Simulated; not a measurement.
# CH2, r2SCAN0: a self-consistent calculation at fixed positions

Program: an electronic-structure code (development build), plane waves with its own PAW datasets. The system is an isolated atom, molecule or cluster in a periodic box.

## Input

Lengths are in Å, energies in eV and positions fractional. Keys for the starting density, mixing and convergence are left out.

```yaml
crystal:
  lattice:
    - [8.608679, 0.0, 0.0]
    - [0.0, 8.299074, 0.0]
    - [0.0, 0.0, 8.141572]
  atoms:
    - { symbol: C, position: [0.509753995, 0.472523815, 0.445254464], spin: 2.0 }
    - { symbol: H, position: [0.418254359, 0.549226727, 0.469584371], spin: 0.0 }
    - { symbol: H, position: [0.581745641, 0.450773273, 0.554745536], spin: 0.0 }
kpoints:
  mp_grid: { grid: [1, 1, 1], shift: [0, 0, 0] }
magnetization:
  spin_polarized: true
scf:
  occupations: { method: fermi_dirac }
hamiltonian:
  pseudopotentials: { kind: paw }
  xc: r2scan0
basis:
  ecutwfc: 500
```

## Result

- Free energy: -279.5191 eV per cell, -93.1730 eV per atom (its zero depends on the PAW datasets)
- Valence electrons: 6
- k-points at the start of the run: 1
- Spin: collinear
- Total spin moment of the cell: about 2.0 μB

Electrons near each atom are the smooth valence density's integral over a sphere (radii in Å: C 1.06, H 0.66). The spheres may overlap, only waves up to 11 Å⁻¹ are summed, and the values aren't ionic charges. The spin moments are the program's own, from other spheres that don't overlap.

| Atom | Electrons | Spin moment, μB |
|---|---|---|
| C 1 | 3.82 | 0.32 |
| H 2 | 0.94 | 0.01 |
| H 3 | 0.85 | 0.01 |

Long-wave Fourier components of the smooth valence density, as its integral over the cell times exp(-iG·r), in electrons:

| h k l | d, Å | Re | Im |
|---|---|---|---|
| 1 0 0 | 8.609 | -5.38 | 0.24 |
| 0 1 0 | 8.299 | -5.42 | -0.67 |
| 0 0 1 | 8.142 | -5.28 | -1.18 |
| 1 1 0 | 5.975 | 5.12 | 0.39 |
| 1 -1 0 | 5.975 | 4.62 | -0.83 |
| 1 0 1 | 5.915 | 4.61 | 0.89 |
| 1 0 -1 | 5.915 | 4.87 | -1.29 |
| 0 1 1 | 5.812 | 4.73 | 1.64 |
| 0 1 -1 | 5.812 | 4.85 | -0.49 |
| 1 1 1 | 4.817 | -4.35 | -1.33 |
| 1 1 -1 | 4.817 | -4.71 | 0.63 |
| 1 -1 1 | 4.817 | -4.02 | -0.29 |
| 1 -1 -1 | 4.817 | -4.12 | 1.70 |
| 2 0 0 | 4.304 | 3.87 | -0.37 |

This state isn't known to be the ground state.
